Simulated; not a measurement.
# Ti2Ge4, LDA with spin-orbit coupling: a self-consistent calculation at fixed positions

Program: an electronic-structure code (development build), plane waves with its own PAW datasets. The cell is strained, with displaced atoms. It was generated, and needn't be a real material.

## Input

Lengths are in Å, energies in eV and positions fractional. Keys for the starting density, mixing and convergence are left out.

```yaml
crystal:
  lattice:
    - [-0.005743, 2.483669, 4.215856]
    - [-0.019683, -2.509233, 4.230819]
    - [4.413609, 2.508734, -0.020594]
  atoms:
    - { symbol: Ti, position: [0.946029, 0.068306, 0.038806], spin: 1, spin_axis: [0.86936, 0.49415, -0.00406] }
    - { symbol: Ti, position: [0.322525, 0.200393, 0.440669], spin: 1, spin_axis: [0.86936, 0.49415, -0.00406] }
    - { symbol: Ge, position: [0.677138, 0.311896, 0.669268] }
    - { symbol: Ge, position: [0.328206, 0.634475, 0.332827] }
    - { symbol: Ge, position: [0.597447, 0.896486, 0.821281] }
    - { symbol: Ge, position: [0.930173, 0.563532, 0.178901] }
kpoints:
  mp_grid: { grid: [5, 5, 4], shift: [0.5, 0.0, 0.0] }
magnetization:
  noncollinear: true
  spin_orbit: true
scf:
  occupations: { method: gaussian, width: 0.0131 }
hamiltonian:
  pseudopotentials: { kind: paw_fr }
  xc: lda
basis:
  ecutwfc: 420
```

## Result

- Free energy: -21765.8610 eV per cell, -3627.6435 eV per atom (its zero depends on the PAW datasets)
- Energy extrapolated to zero smearing: -21765.8608 eV per cell
- Valence electrons: 80
- k-points at the start of the run: 100
- Spin: spinor wavefunctions, with every site's spin moment under 0.01 μB

Electrons near each atom are the smooth valence density's integral over a sphere (radii in Å: Ti 1.40, Ge 1.40). The spheres may overlap, only waves up to 11 Å⁻¹ are summed, and the values aren't ionic charges.

| Atom | Electrons |
|---|---|
| Ti 1 | 11.24 |
| Ti 2 | 11.19 |
| Ge 3 | 13.18 |
| Ge 4 | 13.31 |
| Ge 5 | 13.16 |
| Ge 6 | 13.30 |

Long-wave Fourier components of the smooth valence density, as its integral over the cell times exp(-iG·r), in electrons:

| h k l | d, Å | Re | Im |
|---|---|---|---|
| 0 0 1 | 4.407 | -0.98 | -5.65 |
| 1 1 0 | 4.223 | -0.26 | 3.04 |
| 0 1 -1 | 3.883 | 0.36 | -7.02 |
| 0 1 0 | 3.859 | -2.20 | -3.05 |
| 1 0 1 | 3.858 | -3.70 | -2.47 |
| 1 0 0 | 3.852 | -4.71 | 6.23 |
| 1 1 -1 | 3.058 | -5.55 | -4.66 |
| 1 1 1 | 3.040 | -2.35 | -2.31 |
| 1 -1 1 | 2.496 | -0.27 | 5.90 |
| 0 1 -2 | 2.436 | 22.3 | -18.7 |
| 1 0 2 | 2.425 | 23.1 | -23.8 |
| 1 0 -1 | 2.421 | 27.8 | 24.0 |
| 0 1 1 | 2.418 | 15.4 | 20.3 |
| 1 2 -1 | 2.373 | -3.56 | -0.16 |

This state isn't known to be the ground state.
